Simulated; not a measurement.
# C4O8, BLYP: a self-consistent calculation at fixed positions

Program: an electronic-structure code (development build), plane waves with its own PAW datasets. The cell matches entry 1010060 of the Crystallography Open Database, at 0.962 times its volume per atom.

## Input

Lengths are in Å, energies in eV and positions fractional. Keys for the starting density, mixing and convergence are left out.

```yaml
crystal:
  lattice:
    - [5.5583138, 0.0, 0.0]
    - [0.0, 5.5583138, 0.0]
    - [0.0, 0.0, 5.5583138]
  atoms:
    - { symbol: C, position: [0.0, 0.0, 0.0] }
    - { symbol: C, position: [0.5, 0.0, 0.5] }
    - { symbol: C, position: [0.5, 0.5, 0.0] }
    - { symbol: C, position: [0.0, 0.5, 0.5] }
    - { symbol: O, position: [0.108, 0.108, 0.108] }
    - { symbol: O, position: [0.392, 0.892, 0.608] }
    - { symbol: O, position: [0.608, 0.392, 0.892] }
    - { symbol: O, position: [0.892, 0.608, 0.392] }
    - { symbol: O, position: [0.892, 0.892, 0.892] }
    - { symbol: O, position: [0.608, 0.108, 0.392] }
    - { symbol: O, position: [0.392, 0.608, 0.108] }
    - { symbol: O, position: [0.108, 0.392, 0.608] }
kpoints:
  mp_grid: { grid: [3, 3, 3], shift: [0.0, 0.0, 0.0] }
magnetization:
  spin_polarized: false
scf:
  occupations: { method: fermi_dirac, width: 0.1247 }
hamiltonian:
  pseudopotentials: { kind: paw }
  xc: blyp
basis:
  ecutwfc: 420
```

## Result

- Free energy: -5549.3515 eV per cell, -462.4460 eV per atom (its zero depends on the PAW datasets)
- Energy extrapolated to zero smearing: -5549.3515 eV per cell
- Valence electrons: 64
- k-points at the start of the run: 4
- Spin: not polarised

Electrons near each atom are the smooth valence density's integral over a sphere (radii in Å: C 1.06, O 0.95). The spheres may overlap, only waves up to 11 Å⁻¹ are summed, and the values aren't ionic charges.

| Atom | Electrons |
|---|---|
| C 1 | 7.45 |
| C 2 | 7.45 |
| C 3 | 7.45 |
| C 4 | 7.45 |
| O 5 | 6.30 |
| O 6 | 6.30 |
| O 7 | 6.30 |
| O 8 | 6.30 |
| O 9 | 6.30 |
| O 10 | 6.30 |
| O 11 | 6.30 |
| O 12 | 6.30 |

Long-wave Fourier components of the smooth valence density, as its integral over the cell times exp(-iG·r), in electrons:

| h k l | d, Å | Re | Im |
|---|---|---|---|
| 1 1 1 | 3.209 | 26.2 | 0.00 |
| 1 1 -1 | 3.209 | 26.2 | 0.00 |
| 1 -1 1 | 3.209 | 26.2 | 0.00 |
| 1 -1 -1 | 3.209 | 26.2 | 0.00 |
| 0 0 2 | 2.779 | 14.8 | 0.00 |
| 0 2 0 | 2.779 | 14.8 | 0.00 |
| 2 0 0 | 2.779 | 14.8 | 0.00 |
| 0 2 1 | 2.486 | -19.2 | 0.00 |
| 0 2 -1 | 2.486 | 19.2 | 0.00 |
| 1 0 2 | 2.486 | -19.2 | 0.00 |
| 1 0 -2 | 2.486 | 19.2 | 0.00 |
| 2 1 0 | 2.486 | -19.2 | 0.00 |
| 2 -1 0 | 2.486 | 19.2 | 0.00 |
| 1 1 2 | 2.269 | -13.7 | 0.00 |

This state isn't known to be the ground state.
